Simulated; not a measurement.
# LaF2Cs, HSE06 with spin-orbit coupling: a self-consistent calculation at fixed positions

Program: an electronic-structure code (development build), plane waves with its own PAW datasets. The cell is a known structure type with other elements put in, then strained and with its atoms displaced. It was generated, and needn't be a real material.

## Input

Lengths are in Å, energies in eV and positions fractional. Keys for the starting density, mixing and convergence are left out.

```yaml
crystal:
  lattice:
    - [4.07961, 0.017119, 0.010151]
    - [-2.02498, 3.569741, -0.017514]
    - [-2.016802, 1.158653, 7.536771]
  atoms:
    - { symbol: La, position: [0.509657, 0.507984, 0.493669] }
    - { symbol: F, position: [0.218761, 0.760425, 0.698161] }
    - { symbol: F, position: [0.763974, 0.246501, 0.295224] }
    - { symbol: Cs, position: [0.01311, 0.997403, 0.000937] }
kpoints:
  mp_grid: { grid: [3, 3, 1], shift: [0, 0, 0] }
magnetization:
  noncollinear: true
  spin_orbit: true
scf:
  occupations: { method: gaussian, width: 0.0819 }
hamiltonian:
  pseudopotentials: { kind: paw_fr }
  xc: hse06
basis:
  ecutwfc: 420
```

## Result

The hybrid ran on the mesh above. Its free energy and density were then corrected to a 5×5×3 mesh, by adding the change that a PBE run showed between the two meshes.

- Free energy: -13546.4480 eV per cell, -3386.6120 eV per atom (its zero depends on the PAW datasets)
- Valence electrons: 34
- k-points at the start of the run: 5
- Spin: spinor wavefunctions, with every site's spin moment under 0.01 μB

Electrons near each atom are the smooth valence density's integral over a sphere (radii in Å: La 1.40, F 0.96, Cs 1.40). The spheres may overlap, only waves up to 11 Å⁻¹ are summed, and the values aren't ionic charges.

| Atom | Electrons |
|---|---|
| La 1 | 8.08 |
| F 2 | 6.68 |
| F 3 | 6.69 |
| Cs 4 | 6.69 |

Long-wave Fourier components of the smooth valence density, as its integral over the cell times exp(-iG·r), in electrons:

| h k l | d, Å | Re | Im |
|---|---|---|---|
| 0 0 1 | 7.546 | -5.88 | -0.49 |
| 0 0 2 | 3.773 | -0.17 | -0.02 |
| 0 1 0 | 3.538 | -0.47 | 0.32 |
| 1 0 0 | 3.514 | 0.69 | 0.05 |
| 1 -1 -1 | 3.485 | 0.43 | -0.02 |
| 0 1 1 | 3.405 | -2.87 | -0.01 |
| 1 0 -1 | 3.392 | -3.16 | -1.15 |
| 1 -1 0 | 3.378 | -3.10 | -1.30 |
| 0 1 -1 | 3.034 | 17.5 | -0.74 |
| 1 0 1 | 3.013 | 17.0 | 0.42 |
| 1 -1 -2 | 2.986 | 16.9 | -0.26 |
| 0 1 2 | 2.798 | 4.63 | 0.03 |
| 1 0 -2 | 2.796 | 3.74 | 0.38 |
| 1 -1 1 | 2.795 | 3.89 | 0.12 |

This state isn't known to be the ground state.
